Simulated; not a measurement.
# Ag2S4Cs4, PBE: a self-consistent calculation at fixed positions

Program: an electronic-structure code (development build), plane waves with its own PAW datasets. The cell is a known structure type with other elements put in, at an estimated volume. It was generated, and needn't be a real material.

## Input

Lengths are in Å, energies in eV and positions fractional. Keys for the starting density, mixing and convergence are left out.

```yaml
crystal:
  lattice:
    - [0.0, 0.0, 6.726158]
    - [7.636866, 0.0, 0.0]
    - [3.818433, 7.20667, -3.363079]
  atoms:
    - { symbol: Ag, position: [0.25, 0.0, 0.0] }
    - { symbol: Ag, position: [0.75, 0.0, 0.0] }
    - { symbol: S, position: [0.90209, 0.27841, 0.80418] }
    - { symbol: S, position: [0.09791, 0.72159, 0.19582] }
    - { symbol: S, position: [0.59791, 0.08259, 0.19582] }
    - { symbol: S, position: [0.40209, 0.91741, 0.80418] }
    - { symbol: Cs, position: [0.14886, 0.19093, 0.29772] }
    - { symbol: Cs, position: [0.85114, 0.80907, 0.70228] }
    - { symbol: Cs, position: [0.35114, 0.48865, 0.70228] }
    - { symbol: Cs, position: [0.64886, 0.51135, 0.29772] }
kpoints:
  mp_grid: { grid: [3, 3, 3], shift: [0.0, 0.0, 0.0] }
magnetization:
  spin_polarized: false
scf:
  occupations: { method: gaussian, width: 0.0774 }
  lower_state_search: "off"
hamiltonian:
  pseudopotentials: { kind: paw }
  xc: pbe
basis:
  ecutwfc: 420
```

## Result

- Free energy: -41478.8130 eV per cell, -4147.8813 eV per atom (its zero depends on the PAW datasets)
- Energy extrapolated to zero smearing: -41478.7844 eV per cell
- Valence electrons: 98
- k-points at the start of the run: 8
- Spin: not polarised

Electrons near each atom are the smooth valence density's integral over a sphere (radii in Å: Ag 1.40, S 1.32, Cs 1.40). The spheres may overlap, only waves up to 11 Å⁻¹ are summed, and the values aren't ionic charges.

| Atom | Electrons |
|---|---|
| Ag 1 | 17.99 |
| Ag 2 | 17.99 |
| S 3 | 5.18 |
| S 4 | 5.18 |
| S 5 | 5.18 |
| S 6 | 5.18 |
| Cs 7 | 6.68 |
| Cs 8 | 6.68 |
| Cs 9 | 6.68 |
| Cs 10 | 6.68 |

Long-wave Fourier components of the smooth valence density, as its integral over the cell times exp(-iG·r), in electrons:

| h k l | d, Å | Re | Im |
|---|---|---|---|
| 0 0 1 | 7.207 | 33.9 | 0.00 |
| 0 1 0 | 6.748 | 33.2 | 0.00 |
| 0 1 1 | 6.748 | 33.2 | 0.00 |
| 1 1 1 | 4.134 | -1.81 | 0.00 |
| 1 1 -1 | 4.134 | 1.81 | 0.00 |
| 1 -1 0 | 4.134 | 1.81 | 0.00 |
| 1 -1 -2 | 4.134 | -1.81 | 0.00 |
| 0 1 2 | 4.067 | 37.5 | 0.00 |
| 0 1 -1 | 4.067 | 37.5 | 0.00 |
| 0 2 1 | 3.818 | 11.8 | 0.00 |
| 0 0 2 | 3.603 | 3.79 | 0.00 |
| 0 2 0 | 3.374 | 26.2 | 0.00 |
| 0 2 2 | 3.374 | 26.2 | 0.00 |
| 2 0 -1 | 3.363 | 0.37 | 0.00 |

This state isn't known to be the ground state.
